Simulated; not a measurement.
# Al2O8P2, a composed functional: a self-consistent calculation at fixed positions

Program: an electronic-structure code (development build), plane waves with its own PAW datasets. The cell is a slab in vacuum. It was generated, and needn't be a real material.

## Input

Lengths are in Å, energies in eV and positions fractional. Keys for the starting density, mixing and convergence are left out.

```yaml
crystal:
  lattice:
    - [4.921294, 0.0, 0.0]
    - [0.148899, -7.039751, 0.0]
    - [0.0, 0.0, 17.35081]
  atoms:
    - { symbol: Al, position: [0.214508, 0.747428, 0.149852] }
    - { symbol: Al, position: [0.816417, 0.238872, 0.261127] }
    - { symbol: O, position: [0.251194, 0.836224, 0.238303] }
    - { symbol: O, position: [0.76786, 0.341658, 0.173573] }
    - { symbol: O, position: [0.140816, 0.164171, 0.276767] }
    - { symbol: O, position: [0.89079, 0.667429, 0.139587] }
    - { symbol: P, position: [0.309337, 0.016257, 0.010322] }
    - { symbol: P, position: [0.737146, 0.493287, 0.123349] }
    - { symbol: O, position: [0.581074, 0.053931, 0.007363] }
    - { symbol: O, position: [0.435827, 0.553932, 0.139417] }
    - { symbol: O, position: [0.276411, 0.948026, 0.098581] }
    - { symbol: O, position: [0.726751, 0.445343, 0.039499] }
kpoints:
  mp_grid: { grid: [4, 3, 1], shift: [0.0, 0.0, 0.0] }
magnetization:
  spin_polarized: false
scf:
  occupations: { method: fermi_dirac }
  lower_state_search: "off"
hamiltonian:
  pseudopotentials: { kind: paw }
  xc: { exchange: pbe, correlation: none }
basis:
  ecutwfc: 420
```

## Result

- Free energy: -7002.9340 eV per cell, -583.5778 eV per atom (its zero depends on the PAW datasets)
- Energy extrapolated to zero smearing: -7002.7878 eV per cell
- Valence electrons: 64
- k-points at the start of the run: 7
- Spin: not polarised

Electrons near each atom are the smooth valence density's integral over a sphere (radii in Å: Al 1.40, O 0.95, P 1.39). The spheres may overlap, only waves up to 11 Å⁻¹ are summed, and the values aren't ionic charges.

| Atom | Electrons |
|---|---|
| Al 1 | 5.07 |
| Al 2 | 3.12 |
| O 3 | 5.46 |
| O 4 | 6.16 |
| O 5 | 5.48 |
| O 6 | 6.05 |
| P 7 | 7.27 |
| P 8 | 11.07 |
| O 9 | 5.92 |
| O 10 | 5.94 |
| O 11 | 5.87 |
| O 12 | 5.77 |

Long-wave Fourier components of the smooth valence density, as its integral over the cell times exp(-iG·r), in electrons:

| h k l | d, Å | Re | Im |
|---|---|---|---|
| 0 0 1 | 17.351 | 36.1 | -40.1 |
| 0 0 2 | 8.675 | -2.46 | -30.6 |
| 0 1 0 | 7.040 | 0.21 | -0.32 |
| 0 1 1 | 6.523 | -0.10 | 5.02 |
| 0 1 -1 | 6.523 | -2.76 | -1.57 |
| 0 0 3 | 5.784 | -5.94 | -6.45 |
| 0 1 2 | 5.466 | 10.2 | 9.74 |
| 0 1 -2 | 5.466 | -4.08 | -12.1 |
| 1 0 0 | 4.920 | -3.56 | -0.51 |
| 1 0 1 | 4.734 | -12.0 | 2.86 |
| 1 0 -1 | 4.734 | -4.31 | 8.83 |
| 0 1 3 | 4.469 | 19.7 | -1.63 |
| 0 1 -3 | 4.469 | 10.2 | -17.3 |
| 0 0 4 | 4.338 | 1.38 | -1.92 |

This state isn't known to be the ground state.
